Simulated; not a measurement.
# Ni2Ti2Sn2, PBE: a self-consistent calculation at fixed positions

Program: an electronic-structure code (development build), plane waves with its own PAW datasets. The cell is a slab in vacuum. It was generated, and needn't be a real material.

## Input

Lengths are in Å, energies in eV and positions fractional. Keys for the starting density, mixing and convergence are left out.

```yaml
crystal:
  lattice:
    - [4.278972, 0.0, 0.0]
    - [2.130981, 3.623533, 0.0]
    - [0.0, 0.0, 22.16764196]
  atoms:
    - { symbol: Ni, position: [0.082418, 0.088494, 0.38344178] }
    - { symbol: Ni, position: [0.401962, 0.387202, 0.53660262] }
    - { symbol: Ti, position: [0.436587, 0.417503, 0.41388888] }
    - { symbol: Ti, position: [0.745664, 0.729947, 0.57822307] }
    - { symbol: Sn, position: [0.745181, 0.733727, 0.45880432] }
    - { symbol: Sn, position: [0.080212, 0.080945, 0.61655822] }
kpoints:
  mp_grid: { grid: [5, 5, 1], shift: [0.5, 0.5, 0.0] }
magnetization:
  spin_polarized: false
scf:
  occupations: { method: gaussian, width: 0.0799 }
  lower_state_search: "off"
hamiltonian:
  pseudopotentials: { kind: paw }
  xc: pbe
efield:
  axis: 3
  dipole_correction: true
basis:
  ecutwfc: 420
```

## Result

- Free energy: -28723.5746 eV per cell, -4787.2624 eV per atom (its zero depends on the PAW datasets)
- Energy extrapolated to zero smearing: -28723.5591 eV per cell
- Valence electrons: 88
- k-points at the start of the run: 13
- Spin: not polarised

Electrons near each atom are the smooth valence density's integral over a sphere (radii in Å: Ni 1.38, Ti 1.40, Sn 1.40). The spheres may overlap, only waves up to 11 Å⁻¹ are summed, and the values aren't ionic charges.

| Atom | Electrons |
|---|---|
| Ni 1 | 17.45 |
| Ni 2 | 17.52 |
| Ti 3 | 11.04 |
| Ti 4 | 11.14 |
| Sn 5 | 12.49 |
| Sn 6 | 12.46 |

Long-wave Fourier components of the smooth valence density, as its integral over the cell times exp(-iG·r), in electrons:

| h k l | d, Å | Re | Im |
|---|---|---|---|
| 0 0 1 | 22.168 | -75.0 | -2.69 |
| 0 0 2 | 11.084 | 42.4 | 3.58 |
| 0 0 3 | 7.389 | -5.33 | -1.61 |
| 0 0 4 | 5.542 | -21.0 | -2.97 |
| 0 0 5 | 4.434 | 29.1 | 8.47 |
| 0 0 6 | 3.695 | -21.5 | -12.4 |
| 1 0 0 | 3.688 | 0.89 | -5.80 |
| 1 1 0 | 3.681 | 3.07 | -2.65 |
| 1 0 1 | 3.638 | 0.08 | 1.49 |
| 1 0 -1 | 3.638 | 6.03 | 5.33 |
| 1 1 1 | 3.631 | -3.43 | -6.18 |
| 1 1 -1 | 3.631 | 2.43 | 2.96 |
| 0 1 0 | 3.623 | 0.33 | -8.43 |
| 0 1 1 | 3.576 | 0.01 | 3.71 |

This state isn't known to be the ground state.
